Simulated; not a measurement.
# Ba2F4, a composed functional: a self-consistent calculation at fixed positions

Program: an electronic-structure code (development build), plane waves with its own PAW datasets. The cell is strained, with displaced atoms. It was generated, and needn't be a real material.

## Input

Lengths are in Å, energies in eV and positions fractional. Keys for the starting density, mixing and convergence are left out.

```yaml
crystal:
  lattice:
    - [-3.174758, -0.008133, 3.258958]
    - [3.080934, 0.00532, 3.165134]
    - [0.013452, 6.228154, -0.002813]
  atoms:
    - { symbol: Ba, position: [0.933535, 0.061484, 0.022421] }
    - { symbol: Ba, position: [0.404088, 0.547799, 0.485462] }
    - { symbol: F, position: [0.952785, 0.489502, 0.232457] }
    - { symbol: F, position: [0.538172, 0.037709, 0.721158] }
    - { symbol: F, position: [0.088669, 0.487394, 0.796955] }
    - { symbol: F, position: [0.52752, 0.043332, 0.262258] }
kpoints:
  mp_grid: { grid: [3, 3, 2], shift: [0, 0, 0] }
magnetization:
  spin_polarized: false
scf:
  occupations: { method: fermi_dirac }
hamiltonian:
  pseudopotentials: { kind: paw }
  xc:
    exchange: pbe
    correlation: pbe
    exx: [{ coeff: 0.215, omega: 0.453 }, { coeff: 0.102 }]
basis:
  ecutwfc: 420
```

## Result

The hybrid ran on the mesh above. Its free energy and density were then corrected to a 4×4×3 mesh, by adding the change that a PBE run showed between the two meshes.

- Free energy: -15150.6042 eV per cell, -2525.1007 eV per atom (its zero depends on the PAW datasets)
- Valence electrons: 48
- k-points at the start of the run: 10
- Spin: not polarised

Electrons near each atom are the smooth valence density's integral over a sphere (radii in Å: Ba 1.40, F 0.96). The spheres may overlap, only waves up to 11 Å⁻¹ are summed, and the values aren't ionic charges.

| Atom | Electrons |
|---|---|
| Ba 1 | 7.44 |
| Ba 2 | 7.36 |
| F 3 | 6.76 |
| F 4 | 6.72 |
| F 5 | 6.75 |
| F 6 | 6.75 |

Long-wave Fourier components of the smooth valence density, as its integral over the cell times exp(-iG·r), in electrons:

| h k l | d, Å | Re | Im |
|---|---|---|---|
| 0 0 1 | 6.228 | 0.99 | -1.98 |
| 1 0 0 | 4.548 | -0.46 | 0.18 |
| 0 1 0 | 4.415 | -0.49 | -4.66 |
| 1 0 -1 | 3.679 | 7.44 | 4.39 |
| 1 0 1 | 3.667 | 16.5 | 2.51 |
| 0 1 1 | 3.606 | 4.48 | -2.84 |
| 0 1 -1 | 3.598 | 5.00 | -2.88 |
| 1 1 0 | 3.211 | -13.3 | 7.10 |
| 1 -1 0 | 3.127 | -16.7 | 7.21 |
| 0 0 2 | 3.114 | -14.1 | 0.45 |
| 1 1 -1 | 2.855 | 3.76 | -0.78 |
| 1 1 1 | 2.853 | -4.91 | -1.09 |
| 1 -1 -1 | 2.799 | 4.12 | -0.05 |
| 1 -1 1 | 2.790 | -4.46 | 1.19 |

This state isn't known to be the ground state.
